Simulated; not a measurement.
# Ru2Zn6, HSE06: a self-consistent calculation at fixed positions

Program: an electronic-structure code (development build), plane waves with its own PAW datasets. The cell is strained, with displaced atoms. It was generated, and needn't be a real material.

## Input

Lengths are in Å, energies in eV and positions fractional. Keys for the starting density, mixing and convergence are left out.

```yaml
crystal:
  lattice:
    - [0.0372, 3.652072, -0.003172]
    - [3.674361, 0.0372, -0.117681]
    - [2.09856, 1.85118, -7.795687]
  atoms:
    - { symbol: Ru, position: [0.140732, 0.113653, 0.758198] }
    - { symbol: Ru, position: [0.880966, 0.850205, 0.239051] }
    - { symbol: Zn, position: [0.503074, 0.981759, 0.997442] }
    - { symbol: Zn, position: [0.005878, 0.528916, 0.994477] }
    - { symbol: Zn, position: [0.747195, 0.255111, 0.502864] }
    - { symbol: Zn, position: [0.299622, 0.764154, 0.49482] }
    - { symbol: Zn, position: [0.639065, 0.625802, 0.743091] }
    - { symbol: Zn, position: [0.352428, 0.391755, 0.252541] }
kpoints:
  mp_grid: { grid: [3, 3, 2], shift: [0, 0, 0] }
magnetization:
  spin_polarized: false
scf:
  occupations: { method: fermi_dirac, width: 0.018 }
hamiltonian:
  pseudopotentials: { kind: paw }
  xc: hse06
basis:
  ecutwfc: 420
```

## Result

The hybrid ran on the mesh above. Its free energy and density were then corrected to a 5×5×3 mesh, by adding the change that a PBE run showed between the two meshes.

- Free energy: -31674.8898 eV per cell, -3959.3612 eV per atom (its zero depends on the PAW datasets)
- Valence electrons: 104
- k-points at the start of the run: 10
- Spin: not polarised

Electrons near each atom are the smooth valence density's integral over a sphere (radii in Å: Ru 1.40, Zn 1.40). The spheres may overlap, only waves up to 11 Å⁻¹ are summed, and the values aren't ionic charges.

| Atom | Electrons |
|---|---|
| Ru 1 | 15.40 |
| Ru 2 | 15.37 |
| Zn 3 | 11.75 |
| Zn 4 | 11.78 |
| Zn 5 | 11.69 |
| Zn 6 | 11.65 |
| Zn 7 | 11.71 |
| Zn 8 | 11.74 |

Long-wave Fourier components of the smooth valence density, as the integral over the cell of the density times exp(-iG·r), in electrons:

| h k l | d, Å | Re | Im |
|---|---|---|---|
| 0 0 1 | 7.723 | 1.08 | 0.41 |
| 0 0 2 | 3.862 | -4.33 | 0.32 |
| 0 1 1 | 3.621 | 5.38 | 5.25 |
| 1 0 1 | 3.554 | 5.66 | -1.96 |
| 1 0 0 | 3.553 | 0.86 | -1.08 |
| 0 1 0 | 3.519 | 1.95 | 5.16 |
| 0 1 2 | 3.081 | 1.49 | 0.34 |
| 1 0 2 | 2.980 | -2.13 | 1.63 |
| 1 0 -1 | 2.978 | 3.46 | 0.40 |
| 0 1 -1 | 2.902 | -2.22 | 0.48 |
| 1 1 1 | 2.615 | 1.70 | 4.32 |
| 0 0 3 | 2.575 | -1.65 | 0.82 |
| 1 -1 0 | 2.562 | 0.74 | -0.51 |
| 1 1 2 | 2.511 | 2.85 | -2.54 |

This state isn't known to be the ground state.
